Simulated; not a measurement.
# Li2Pt2Ga4, a composed functional: a self-consistent calculation at fixed positions

Program: an electronic-structure code (development build), plane waves with its own PAW datasets. The cell is strained, with displaced atoms. It was generated, and needn't be a real material.

## Input

Lengths are in Å, energies in eV and positions fractional. Keys for the starting density, mixing and convergence are left out.

```yaml
crystal:
  lattice:
    - [-2.930784, 5.850275, 2.924954]
    - [2.928665, -0.004288, 2.931412]
    - [2.917083, 2.914641, 0.007294]
  atoms:
    - { symbol: Li, position: [0.00733, 0.003284, 0.994431] }
    - { symbol: Li, position: [0.497654, 0.494442, 0.9991] }
    - { symbol: Pt, position: [0.252569, 0.758764, 0.493126] }
    - { symbol: Pt, position: [0.750886, 0.242878, 0.499918] }
    - { symbol: Ga, position: [0.136914, 0.382009, 0.240638] }
    - { symbol: Ga, position: [0.627245, 0.876336, 0.240709] }
    - { symbol: Ga, position: [0.371802, 0.120678, 0.766762] }
    - { symbol: Ga, position: [0.882531, 0.634822, 0.761119] }
kpoints:
  mp_grid: { grid: [3, 5, 5], shift: [0.0, 0.5, 0.5] }
magnetization:
  spin_polarized: false
scf:
  occupations: { method: methfessel_paxton, width: 0.2431 }
  lower_state_search: "off"
hamiltonian:
  pseudopotentials: { kind: paw }
  xc: { exchange: r2scan, correlation: pbesol }
basis:
  ecutwfc: 500
```

## Result

- Free energy: -40697.4127 eV per cell, -5087.1766 eV per atom (its zero depends on the PAW datasets)
- Energy extrapolated to zero smearing: -40697.4129 eV per cell
- Valence electrons: 94
- k-points at the start of the run: 38
- Spin: not polarised

Electrons near each atom are the smooth valence density's integral over a sphere (radii in Å: Li 1.40, Pt 1.40, Ga 1.40). The spheres may overlap, only waves up to 11 Å⁻¹ are summed, and the values aren't ionic charges.

| Atom | Electrons |
|---|---|
| Li 1 | 3.46 |
| Li 2 | 3.45 |
| Pt 3 | 17.68 |
| Pt 4 | 17.59 |
| Ga 5 | 12.57 |
| Ga 6 | 12.55 |
| Ga 7 | 12.58 |
| Ga 8 | 12.55 |

Long-wave Fourier components of the smooth valence density, as its integral over the cell times exp(-iG·r), in electrons:

| h k l | d, Å | Re | Im |
|---|---|---|---|
| 1 0 0 | 6.756 | -0.15 | -1.21 |
| 0 1 0 | 3.532 | 1.64 | 0.74 |
| 0 1 1 | 3.526 | -0.81 | 0.60 |
| 1 0 1 | 3.517 | -0.58 | 0.54 |
| 1 -1 0 | 3.383 | -19.7 | 0.04 |
| 2 0 0 | 3.378 | -21.4 | 0.46 |
| 1 1 1 | 3.377 | -22.2 | 0.05 |
| 0 0 1 | 3.365 | -17.3 | -0.49 |
| 1 1 0 | 2.926 | -10.8 | 1.46 |
| 1 -1 -1 | 2.923 | -10.8 | -1.02 |
| 2 0 1 | 2.921 | -10.8 | 2.58 |
| 2 -1 0 | 2.688 | -0.58 | -0.92 |
| 2 1 1 | 2.684 | 0.38 | -2.24 |
| 1 0 -1 | 2.677 | 0.28 | -1.24 |

This state isn't known to be the ground state.
